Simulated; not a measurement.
# Cu2S2Ni2O2, a composed functional: a self-consistent calculation at fixed positions

Program: an electronic-structure code (development build), plane waves with its own PAW datasets. The cell is a known structure type with other elements put in, then strained and with its atoms displaced. It was generated, and needn't be a real material.

## Input

Lengths are in Å, energies in eV and positions fractional. Keys for the starting density, mixing and convergence are left out.

```yaml
crystal:
  lattice:
    - [3.803499, -0.012173, 0.003332]
    - [-0.012173, 3.818222, 0.021501]
    - [0.007536, 0.048634, 8.716064]
  atoms:
    - { symbol: Cu, position: [0.754378, 0.253667, 0.50348] }
    - { symbol: Cu, position: [0.27553, 0.746912, 0.504646] }
    - { symbol: S, position: [0.250907, 0.251658, 0.347866] }
    - { symbol: S, position: [0.753769, 0.755329, 0.660995] }
    - { symbol: Ni, position: [0.239089, 0.731028, 0.995211] }
    - { symbol: Ni, position: [0.760449, 0.250029, 0.001129] }
    - { symbol: O, position: [0.242213, 0.254299, 0.926069] }
    - { symbol: O, position: [0.766337, 0.759095, 0.073468] }
kpoints:
  mp_grid: { grid: [5, 5, 2], shift: [0.5, 0.5, 0.5] }
magnetization:
  spin_polarized: false
scf:
  occupations: { method: fermi_dirac }
  lower_state_search: "off"
hamiltonian:
  pseudopotentials: { kind: paw }
  xc: { exchange: { pbe: 0.11, slater: 0.89 }, correlation: pbe }
basis:
  ecutwfc: 420
```

## Result

- Free energy: -27388.1071 eV per cell, -3423.5134 eV per atom (its zero depends on the PAW datasets)
- Energy extrapolated to zero smearing: -27387.9703 eV per cell
- Valence electrons: 98
- k-points at the start of the run: 25
- Spin: not polarised

Electrons near each atom are the smooth valence density's integral over a sphere (radii in Å: Cu 1.40, S 1.32, Ni 1.38, O 0.95). The spheres may overlap, only waves up to 11 Å⁻¹ are summed, and the values aren't ionic charges.

| Atom | Electrons |
|---|---|
| Cu 1 | 18.76 |
| Cu 2 | 18.76 |
| S 3 | 5.21 |
| S 4 | 5.21 |
| Ni 5 | 17.77 |
| Ni 6 | 17.74 |
| O 7 | 5.51 |
| O 8 | 5.49 |

Long-wave Fourier components of the smooth valence density, as its integral over the cell times exp(-iG·r), in electrons:

| h k l | d, Å | Re | Im |
|---|---|---|---|
| 0 0 1 | 8.716 | 2.29 | 1.51 |
| 0 0 2 | 4.358 | 66.7 | -0.78 |
| 0 1 0 | 3.818 | -2.22 | -0.11 |
| 1 0 0 | 3.803 | 0.71 | 0.18 |
| 0 1 1 | 3.512 | -2.63 | -0.08 |
| 1 0 1 | 3.488 | 4.24 | -0.12 |
| 1 0 -1 | 3.484 | 4.94 | 0.02 |
| 0 1 -1 | 3.483 | 0.64 | 0.16 |
| 0 0 3 | 2.905 | 4.08 | 2.71 |
| 0 1 2 | 2.888 | 8.21 | -0.78 |
| 1 0 2 | 2.868 | 12.0 | -0.09 |
| 1 0 -2 | 2.863 | -11.5 | 0.06 |
| 0 1 -2 | 2.856 | -12.3 | 0.07 |
| 1 -1 0 | 2.703 | -40.7 | 4.19 |

This state isn't known to be the ground state.
